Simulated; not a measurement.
# S4Au2Mo2, PBE: a self-consistent calculation at fixed positions

Program: an electronic-structure code (development build), plane waves with its own PAW datasets. The cell is a known structure type with other elements put in, at an estimated volume. It was generated, and needn't be a real material.

## Input

Lengths are in Å, energies in eV and positions fractional. Keys for the starting density, mixing and convergence are left out.

```yaml
crystal:
  lattice:
    - [1.625318, 2.815133, 0.0]
    - [-1.625318, 2.815133, 0.0]
    - [0.0, 0.0, 15.178794]
  atoms:
    - { symbol: S, position: [0.0, 0.0, 0.156] }
    - { symbol: S, position: [0.0, 0.0, 0.656] }
    - { symbol: S, position: [0.0, 0.0, 0.344] }
    - { symbol: S, position: [0.0, 0.0, 0.844] }
    - { symbol: Au, position: [0.0, 0.0, 0.5] }
    - { symbol: Au, position: [0.0, 0.0, 0.0] }
    - { symbol: Mo, position: [0.3333, 0.3334, 0.25] }
    - { symbol: Mo, position: [0.6666, 0.6667, 0.75] }
kpoints:
  mp_grid: { grid: [6, 6, 2], shift: [0.0, 0.0, 0.5] }
magnetization:
  spin_polarized: false
scf:
  occupations: { method: methfessel_paxton, width: 0.0436 }
  lower_state_search: "off"
hamiltonian:
  pseudopotentials: { kind: paw }
  xc: pbe
total_charge: 1
basis:
  ecutwfc: 420
```

## Result

- Free energy: -39836.5261 eV per cell, -4979.5658 eV per atom (its zero depends on the PAW datasets)
- Energy extrapolated to zero smearing: -39836.5256 eV per cell
- Valence electrons: 89
- k-points at the start of the run: 13
- Spin: not polarised

Electrons near each atom are the smooth valence density's integral over a sphere (radii in Å: S 1.32, Au 1.40, Mo 1.40). The spheres may overlap, only waves up to 11 Å⁻¹ are summed, and the values aren't ionic charges.

| Atom | Electrons |
|---|---|
| S 1 | 5.65 |
| S 2 | 5.65 |
| S 3 | 5.65 |
| S 4 | 5.65 |
| Au 5 | 17.74 |
| Au 6 | 17.74 |
| Mo 7 | 13.02 |
| Mo 8 | 13.02 |

Long-wave Fourier components of the smooth valence density, as its integral over the cell times exp(-iG·r), in electrons:

| h k l | d, Å | Re | Im |
|---|---|---|---|
| 0 0 2 | 7.589 | 1.95 | 0.00 |
| 0 0 4 | 3.795 | 36.6 | 0.00 |
| 0 1 0 | 2.815 | 23.9 | 0.00 |
| 1 0 0 | 2.815 | 23.9 | 0.00 |
| 1 1 0 | 2.815 | 24.0 | 0.00 |
| 0 1 1 | 2.768 | -12.2 | 0.00 |
| 0 1 -1 | 2.768 | 12.2 | 0.00 |
| 1 0 1 | 2.768 | -12.2 | 0.00 |
| 1 0 -1 | 2.768 | 12.2 | 0.00 |
| 1 1 1 | 2.768 | 12.2 | 0.00 |
| 1 1 -1 | 2.768 | -12.2 | 0.00 |
| 0 1 2 | 2.639 | 24.1 | 0.00 |
| 0 1 -2 | 2.639 | 24.1 | 0.00 |
| 1 0 2 | 2.639 | 24.1 | 0.00 |

This state isn't known to be the ground state.
